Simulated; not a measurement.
# GaCo, r2SCAN: a self-consistent calculation at fixed positions

Program: an electronic-structure code (development build), plane waves with its own PAW datasets. The cell is a known structure type with other elements put in, at an estimated volume. It was generated, and needn't be a real material.

## Input

Lengths are in Å, energies in eV and positions fractional. Keys for the starting density, mixing and convergence are left out.

```yaml
crystal:
  lattice:
    - [2.915404, 0.0, 0.0]
    - [0.0, 2.915404, 0.0]
    - [0.0, 0.0, 2.915404]
  atoms:
    - { symbol: Ga, position: [0.0, 0.0, 0.0] }
    - { symbol: Co, position: [0.5, 0.5, 0.5] }
kpoints:
  mp_grid: { grid: [6, 6, 6], shift: [0.5, 0.5, 0.5] }
magnetization:
  spin_polarized: false
scf:
  occupations: { method: fermi_dirac }
  lower_state_search: "off"
hamiltonian:
  pseudopotentials: { kind: paw }
  xc: r2scan
basis:
  ecutwfc: 500
```

## Result

- Free energy: -8922.0932 eV per cell, -4461.0466 eV per atom (its zero depends on the PAW datasets)
- Energy extrapolated to zero smearing: -8922.0781 eV per cell
- Valence electrons: 30
- k-points at the start of the run: 10
- Spin: not polarised

Electrons near each atom are the smooth valence density's integral over a sphere (radii in Å: Ga 1.40, Co 1.39). The spheres may overlap, only waves up to 11 Å⁻¹ are summed, and the values aren't ionic charges.

| Atom | Electrons |
|---|---|
| Ga 1 | 12.59 |
| Co 2 | 17.09 |

Long-wave Fourier components of the smooth valence density, as its integral over the cell times exp(-iG·r), in electrons:

| h k l | d, Å | Re | Im |
|---|---|---|---|
| 0 0 1 | 2.915 | -3.52 | 0.00 |
| 0 1 0 | 2.915 | -3.52 | 0.00 |
| 1 0 0 | 2.915 | -3.52 | 0.00 |
| 0 1 1 | 2.062 | 16.9 | 0.00 |
| 0 1 -1 | 2.062 | 16.9 | 0.00 |
| 1 0 1 | 2.062 | 16.9 | 0.00 |
| 1 0 -1 | 2.062 | 16.9 | 0.00 |
| 1 1 0 | 2.062 | 16.9 | 0.00 |
| 1 -1 0 | 2.062 | 16.9 | 0.00 |
| 1 1 1 | 1.683 | -2.12 | 0.00 |
| 1 1 -1 | 1.683 | -2.12 | 0.00 |
| 1 -1 1 | 1.683 | -2.12 | 0.00 |
| 1 -1 -1 | 1.683 | -2.12 | 0.00 |
| 0 0 2 | 1.458 | 12.1 | 0.00 |

This state isn't known to be the ground state.
